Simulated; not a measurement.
# CdH2, BLYP: a self-consistent calculation at fixed positions

Program: an electronic-structure code (development build), plane waves with its own PAW datasets. The system is an isolated atom, molecule or cluster in a periodic box.

## Input

Lengths are in Å, energies in eV and positions fractional. Keys for the starting density, mixing and convergence are left out.

```yaml
crystal:
  lattice:
    - [12.545652, 0.0, 0.0]
    - [0.0, 12.545652, 0.0]
    - [0.0, 0.0, 12.545652]
  atoms:
    - { symbol: Cd, position: [0.5, 0.5, 0.5] }
    - { symbol: H, position: [0.618245937, 0.5, 0.582030815] }
    - { symbol: H, position: [0.381754063, 0.5, 0.582030815] }
kpoints:
  mp_grid: { grid: [1, 1, 1], shift: [0.0, 0.0, 0.0] }
magnetization:
  spin_polarized: false
scf:
  occupations: { method: gaussian, width: 0.0164 }
  lower_state_search: "off"
hamiltonian:
  pseudopotentials: { kind: paw }
  xc: blyp
basis:
  ecutwfc: 420
```

## Result

- Free energy: -8299.6860 eV per cell, -2766.5620 eV per atom (its zero depends on the PAW datasets)
- Energy extrapolated to zero smearing: -8299.6860 eV per cell
- Valence electrons: 22
- k-points at the start of the run: 1
- Spin: not polarised

Electrons near each atom are the smooth valence density's integral over a sphere (radii in Å: Cd 1.40, H 0.66). The spheres may overlap, only waves up to 11 Å⁻¹ are summed, and the values aren't ionic charges.

| Atom | Electrons |
|---|---|
| Cd 1 | 18.68 |
| H 2 | 0.60 |
| H 3 | 0.60 |

Long-wave Fourier components of the smooth valence density, as its integral over the cell times exp(-iG·r), in electrons:

| h k l | d, Å | Re | Im |
|---|---|---|---|
| 0 0 1 | 12.546 | -21.2 | 1.20 |
| 0 1 0 | 12.546 | -21.4 | 0.00 |
| 1 0 0 | 12.546 | -20.7 | 0.00 |
| 0 1 1 | 8.871 | 20.6 | -1.15 |
| 0 1 -1 | 8.871 | 20.6 | 1.15 |
| 1 0 1 | 8.871 | 20.1 | -0.87 |
| 1 0 -1 | 8.871 | 20.1 | 0.87 |
| 1 1 0 | 8.871 | 20.2 | 0.00 |
| 1 -1 0 | 8.871 | 20.2 | 0.00 |
| 1 1 1 | 7.243 | -19.6 | 0.83 |
| 1 1 -1 | 7.243 | -19.6 | -0.83 |
| 1 -1 1 | 7.243 | -19.6 | 0.83 |
| 1 -1 -1 | 7.243 | -19.6 | -0.83 |
| 0 0 2 | 6.273 | 19.0 | -1.89 |

This state isn't known to be the ground state.
